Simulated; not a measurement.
# AuLa, PBE: a self-consistent calculation at fixed positions

Program: an electronic-structure code (development build), plane waves with its own PAW datasets. The cell is a known structure type with other elements put in, then strained and with its atoms displaced. It was generated, and needn't be a real material.

## Input

Lengths are in Å, energies in eV and positions fractional. Keys for the starting density, mixing and convergence are left out.

```yaml
crystal:
  lattice:
    - [3.743816, -0.053389, 0.072854]
    - [-0.053389, 3.793553, -0.010498]
    - [0.072854, -0.010498, 3.743164]
  atoms:
    - { symbol: Au, position: [0.032413, 0.990175, 0.05618] }
    - { symbol: La, position: [0.471304, 0.481034, 0.486348] }
kpoints:
  mp_grid: { grid: [5, 5, 5], shift: [0.5, 0.0, 0.0] }
magnetization:
  spin_polarized: false
scf:
  occupations: { method: fermi_dirac }
  lower_state_search: "off"
hamiltonian:
  pseudopotentials: { kind: paw }
  xc: pbe
basis:
  ecutwfc: 420
```

## Result

- Free energy: -19400.8817 eV per cell, -9700.4409 eV per atom (its zero depends on the PAW datasets)
- Energy extrapolated to zero smearing: -19400.8463 eV per cell
- Valence electrons: 30
- k-points at the start of the run: 63
- Spin: not polarised

Electrons near each atom are the smooth valence density's integral over a sphere (radii in Å: Au 1.40, La 1.40). The spheres may overlap, only waves up to 11 Å⁻¹ are summed, and the values aren't ionic charges.

| Atom | Electrons |
|---|---|
| Au 1 | 17.88 |
| La 2 | 8.23 |

Long-wave Fourier components of the smooth valence density, as its integral over the cell times exp(-iG·r), in electrons:

| h k l | d, Å | Re | Im |
|---|---|---|---|
| 0 1 0 | 3.792 | 8.39 | 0.19 |
| 0 0 1 | 3.741 | 7.52 | -5.29 |
| 1 0 0 | 3.741 | 8.17 | -3.81 |
| 1 -1 0 | 2.701 | 13.4 | -2.57 |
| 1 0 1 | 2.698 | 12.1 | -4.73 |
| 0 1 -1 | 2.670 | 12.7 | 4.30 |
| 0 1 1 | 2.657 | 13.0 | -2.35 |
| 1 1 0 | 2.626 | 13.1 | -0.55 |
| 1 0 -1 | 2.595 | 13.0 | 1.79 |
| 1 -1 1 | 2.224 | 4.58 | -5.07 |
| 1 1 1 | 2.174 | 5.13 | -4.52 |
| 1 -1 -1 | 2.158 | 5.89 | 0.74 |
| 1 1 -1 | 2.126 | 5.70 | 1.21 |
| 0 2 0 | 1.896 | 7.39 | 1.04 |

This state isn't known to be the ground state.
